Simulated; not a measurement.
# W2Al2B2, r2SCAN: a self-consistent calculation at fixed positions

Program: an electronic-structure code (development build), plane waves with its own PAW datasets. The cell is strained, with displaced atoms. It was generated, and needn't be a real material.

## Input

Lengths are in Å, energies in eV and positions fractional. Keys for the starting density, mixing and convergence are left out.

```yaml
crystal:
  lattice:
    - [3.165454, 0.00059, -0.078026]
    - [1.581447, -6.990947, -0.190341]
    - [0.075598, -0.067514, -3.110798]
  atoms:
    - { symbol: W, position: [0.938741, 0.175145, 0.758133] }
    - { symbol: W, position: [0.055729, 0.816382, 0.248627] }
    - { symbol: Al, position: [0.309567, 0.39212, 0.240208] }
    - { symbol: Al, position: [0.72379, 0.592549, 0.743335] }
    - { symbol: B, position: [0.42995, 0.100641, 0.228435] }
    - { symbol: B, position: [0.540328, 0.907658, 0.772486] }
kpoints:
  mp_grid: { grid: [6, 3, 6], shift: [0.5, 0.5, 0.5] }
magnetization:
  spin_polarized: false
scf:
  occupations: { method: fermi_dirac }
  lower_state_search: "off"
hamiltonian:
  pseudopotentials: { kind: paw }
  xc: r2scan
basis:
  ecutwfc: 500
```

## Result

- Free energy: -22189.3307 eV per cell, -3698.2218 eV per atom (its zero depends on the PAW datasets)
- Energy extrapolated to zero smearing: -22189.3118 eV per cell
- Valence electrons: 40
- k-points at the start of the run: 54
- Spin: not polarised

Electrons near each atom are the smooth valence density's integral over a sphere (radii in Å: W 1.40, Al 1.40, B 1.15). The spheres may overlap, only waves up to 11 Å⁻¹ are summed, and the values aren't ionic charges.

| Atom | Electrons |
|---|---|
| W 1 | 12.93 |
| W 2 | 12.82 |
| Al 3 | 2.78 |
| Al 4 | 2.67 |
| B 5 | 3.31 |
| B 6 | 3.22 |

Long-wave Fourier components of the smooth valence density, as its integral over the cell times exp(-iG·r), in electrons:

| h k l | d, Å | Re | Im |
|---|---|---|---|
| 0 1 0 | 6.986 | 11.1 | 0.00 |
| 0 2 0 | 3.493 | -9.24 | -0.59 |
| 0 0 1 | 3.106 | 0.91 | -0.01 |
| 1 0 0 | 3.086 | 11.3 | 0.02 |
| 1 1 0 | 3.083 | 7.77 | 0.31 |
| 0 1 1 | 2.885 | 11.2 | 0.04 |
| 0 1 -1 | 2.793 | -9.89 | -0.64 |
| 1 -1 0 | 2.619 | 0.14 | -0.23 |
| 1 2 0 | 2.614 | -4.90 | -0.35 |
| 0 2 1 | 2.373 | 6.57 | 0.38 |
| 0 3 0 | 2.329 | -10.3 | -0.74 |
| 0 2 -1 | 2.273 | -6.22 | -0.66 |
| 1 1 1 | 2.254 | 7.17 | 0.19 |
| 1 0 1 | 2.232 | -3.89 | -0.03 |

This state isn't known to be the ground state.
